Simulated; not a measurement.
# Ni3B6Yb2, LDA: a self-consistent calculation at fixed positions

Program: an electronic-structure code (development build), plane waves with its own PAW datasets. The cell matches entry 1511634 of the Crystallography Open Database, at 1.014 times its volume per atom.

## Input

Lengths are in Å, energies in eV and positions fractional. Keys for the starting density, mixing and convergence are left out.

```yaml
crystal:
  lattice:
    - [3.83175662, 4.32259525, 0.0]
    - [3.83175662, -4.32259525, 0.0]
    - [0.0, 0.0, -3.4594829]
  atoms:
    - { symbol: Ni, position: [0.236, 0.236, 0.0], spin: 2.0 }
    - { symbol: Ni, position: [0.764, 0.764, 0.0], spin: 2.0 }
    - { symbol: B, position: [0.391, 0.077, 0.5] }
    - { symbol: B, position: [0.609, 0.923, 0.5] }
    - { symbol: B, position: [0.077, 0.391, 0.5] }
    - { symbol: B, position: [0.923, 0.609, 0.5] }
    - { symbol: B, position: [0.376, 0.376, 0.5] }
    - { symbol: B, position: [0.624, 0.624, 0.5] }
    - { symbol: Yb, position: [0.274, 0.726, 0.0], spin: 1.0 }
    - { symbol: Yb, position: [0.726, 0.274, 0.0], spin: 1.0 }
    - { symbol: Ni, position: [0.0, 0.0, 0.5], spin: 2.0 }
kpoints:
  mp_grid: { grid: [3, 3, 5], shift: [0.5, 0.5, 0.5] }
magnetization:
  spin_polarized: true
scf:
  occupations: { method: gaussian, width: 0.0528 }
hamiltonian:
  pseudopotentials: { kind: paw }
  xc: lda
basis:
  ecutwfc: 420
```

## Result

- Free energy: -45345.4186 eV per cell, -4122.3108 eV per atom (its zero depends on the PAW datasets)
- Energy extrapolated to zero smearing: -45345.4126 eV per cell
- Valence electrons: 120
- k-points at the start of the run: 12
- Spin: collinear
- Total spin moment of the cell: about -0.2 μB

Electrons near each atom are the smooth valence density's integral over a sphere (radii in Å: Ni 1.38, B 1.15, Yb 1.40). The spheres may overlap, only waves up to 11 Å⁻¹ are summed, and the values aren't ionic charges. The spin moments are the program's own, from other spheres that don't overlap.

| Atom | Electrons | Spin moment, μB |
|---|---|---|
| Ni 1 | 18.35 | 0.00 |
| Ni 2 | 18.35 | 0.00 |
| B 3 | 3.23 | 0.00 |
| B 4 | 3.23 | 0.00 |
| B 5 | 3.23 | 0.00 |
| B 6 | 3.23 | 0.00 |
| B 7 | 3.30 | 0.00 |
| B 8 | 3.30 | 0.00 |
| Yb 9 | 22.20 | -0.07 |
| Yb 10 | 22.20 | -0.07 |
| Ni 11 | 17.98 | 0.00 |

Long-wave Fourier components of the smooth valence density, as its integral over the cell times exp(-iG·r), in electrons:

| h k l | d, Å | Re | Im |
|---|---|---|---|
| 0 1 0 | 5.735 | 10.1 | 0.00 |
| 1 0 0 | 5.735 | 10.1 | 0.00 |
| 1 -1 0 | 4.323 | 10.3 | 0.00 |
| 1 1 0 | 3.832 | 15.4 | 0.00 |
| 0 0 1 | 3.459 | 39.9 | 0.00 |
| 0 1 1 | 2.962 | -14.4 | 0.00 |
| 0 1 -1 | 2.962 | -14.4 | 0.00 |
| 1 0 1 | 2.962 | -14.4 | 0.00 |
| 1 0 -1 | 2.962 | -14.4 | 0.00 |
| 0 2 0 | 2.867 | -41.2 | 0.00 |
| 2 0 0 | 2.867 | -41.2 | 0.00 |
| 1 -1 1 | 2.701 | -16.8 | 0.00 |
| 1 -1 -1 | 2.701 | -16.8 | 0.00 |
| 1 -2 0 | 2.697 | 26.4 | 0.00 |

This state isn't known to be the ground state.
